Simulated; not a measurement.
# Zr4Cl2, a composed functional: a self-consistent calculation at fixed positions

Program: an electronic-structure code (development build), plane waves with its own PAW datasets. The cell is a known structure type with other elements put in, at an estimated volume. It was generated, and needn't be a real material.

## Input

Lengths are in Å, energies in eV and positions fractional. Keys for the starting density, mixing and convergence are left out.

```yaml
crystal:
  lattice:
    - [3.980012, 0.0, 0.0]
    - [0.0, 3.980012, 0.0]
    - [0.0, 0.0, 7.028366]
  atoms:
    - { symbol: Zr, position: [0.0, 0.0, 0.0] }
    - { symbol: Zr, position: [0.5, 0.5, 0.0] }
    - { symbol: Zr, position: [0.5, 0.0, 0.675] }
    - { symbol: Zr, position: [0.0, 0.5, 0.325] }
    - { symbol: Cl, position: [0.5, 0.0, 0.275] }
    - { symbol: Cl, position: [0.0, 0.5, 0.725] }
kpoints:
  mp_grid: { grid: [3, 3, 2], shift: [0, 0, 0] }
magnetization:
  spin_polarized: false
scf:
  occupations: { method: gaussian, width: 0.0128 }
hamiltonian:
  pseudopotentials: { kind: paw }
  xc:
    exchange: pbe
    correlation: pbe
    exx: { coeff: 0.197, omega: 0.197 }
basis:
  ecutwfc: 420
```

## Result

The hybrid ran on the mesh above. Its free energy and density were then corrected to a 5×5×3 mesh, by adding the change that a PBE run showed between the two meshes.

- Free energy: -18901.5760 eV per cell, -3150.2627 eV per atom (its zero depends on the PAW datasets)
- Valence electrons: 62
- k-points at the start of the run: 6
- Spin: not polarised

Electrons near each atom are the smooth valence density's integral over a sphere (radii in Å: Zr 1.40, Cl 1.28). The spheres may overlap, only waves up to 11 Å⁻¹ are summed, and the values aren't ionic charges.

| Atom | Electrons |
|---|---|
| Zr 1 | 10.51 |
| Zr 2 | 10.51 |
| Zr 3 | 10.09 |
| Zr 4 | 10.09 |
| Cl 5 | 6.39 |
| Cl 6 | 6.39 |

Long-wave Fourier components of the smooth valence density, as its integral over the cell times exp(-iG·r), in electrons:

| h k l | d, Å | Re | Im |
|---|---|---|---|
| 0 0 1 | 7.028 | 9.60 | 0.00 |
| 0 0 2 | 3.514 | -1.77 | 0.00 |
| 0 1 1 | 3.463 | 0.00 | 4.44 |
| 0 1 -1 | 3.463 | 0.00 | -4.44 |
| 1 0 1 | 3.463 | 0.00 | -4.44 |
| 1 0 -1 | 3.463 | 0.00 | 4.44 |
| 1 1 0 | 2.814 | -6.22 | 0.00 |
| 1 -1 0 | 2.814 | -6.22 | 0.00 |
| 0 1 2 | 2.634 | 0.00 | -6.08 |
| 0 1 -2 | 2.634 | 0.00 | 6.08 |
| 1 0 2 | 2.634 | 0.00 | 6.08 |
| 1 0 -2 | 2.634 | 0.00 | -6.08 |
| 1 1 1 | 2.613 | 15.2 | 0.00 |
| 1 1 -1 | 2.613 | 15.2 | 0.00 |

This state isn't known to be the ground state.
